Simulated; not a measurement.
# LaAs, PBE: a self-consistent calculation at fixed positions

Program: an electronic-structure code (development build), plane waves with its own PAW datasets. The cell is a known structure type with other elements put in, at an estimated volume. It was generated, and needn't be a real material.

## Input

Lengths are in Å, energies in eV and positions fractional. Keys for the starting density, mixing and convergence are left out.

```yaml
crystal:
  lattice:
    - [0.0, 2.876353, 2.876353]
    - [2.876353, 0.0, 2.876353]
    - [2.876353, 2.876353, 0.0]
  atoms:
    - { symbol: La, position: [0.0, 0.0, 0.0] }
    - { symbol: As, position: [0.5, 0.5, 0.5] }
kpoints:
  mp_grid: { grid: [5, 5, 5], shift: [0.0, 0.0, 0.0] }
magnetization:
  spin_polarized: false
scf:
  occupations: { method: gaussian, width: 0.0182 }
  lower_state_search: "off"
hamiltonian:
  pseudopotentials: { kind: paw }
  xc: pbe
basis:
  ecutwfc: 420
```

## Result

- Free energy: -11108.6456 eV per cell, -5554.3228 eV per atom (its zero depends on the PAW datasets)
- Energy extrapolated to zero smearing: -11108.6452 eV per cell
- Valence electrons: 26
- k-points at the start of the run: 10
- Spin: not polarised

Electrons near each atom are the smooth valence density's integral over a sphere (radii in Å: La 1.40, As 1.40). The spheres may overlap, only waves up to 11 Å⁻¹ are summed, and the values aren't ionic charges.

| Atom | Electrons |
|---|---|
| La 1 | 8.37 |
| As 2 | 14.40 |

Long-wave Fourier components of the smooth valence density, as its integral over the cell times exp(-iG·r), in electrons:

| h k l | d, Å | Re | Im |
|---|---|---|---|
| 0 0 1 | 3.321 | -6.08 | 0.00 |
| 0 1 0 | 3.321 | -6.08 | 0.00 |
| 1 0 0 | 3.321 | -6.08 | 0.00 |
| 1 1 1 | 3.321 | -6.08 | 0.00 |
| 0 1 1 | 2.876 | 13.6 | 0.00 |
| 1 0 1 | 2.876 | 13.6 | 0.00 |
| 1 1 0 | 2.876 | 13.6 | 0.00 |
| 0 1 -1 | 2.034 | 8.74 | 0.00 |
| 1 0 -1 | 2.034 | 8.74 | 0.00 |
| 1 1 2 | 2.034 | 8.74 | 0.00 |
| 1 -1 0 | 2.034 | 8.74 | 0.00 |
| 1 2 1 | 2.034 | 8.74 | 0.00 |
| 2 1 1 | 2.034 | 8.74 | 0.00 |
| 0 1 2 | 1.734 | -5.35 | 0.00 |

This state isn't known to be the ground state.
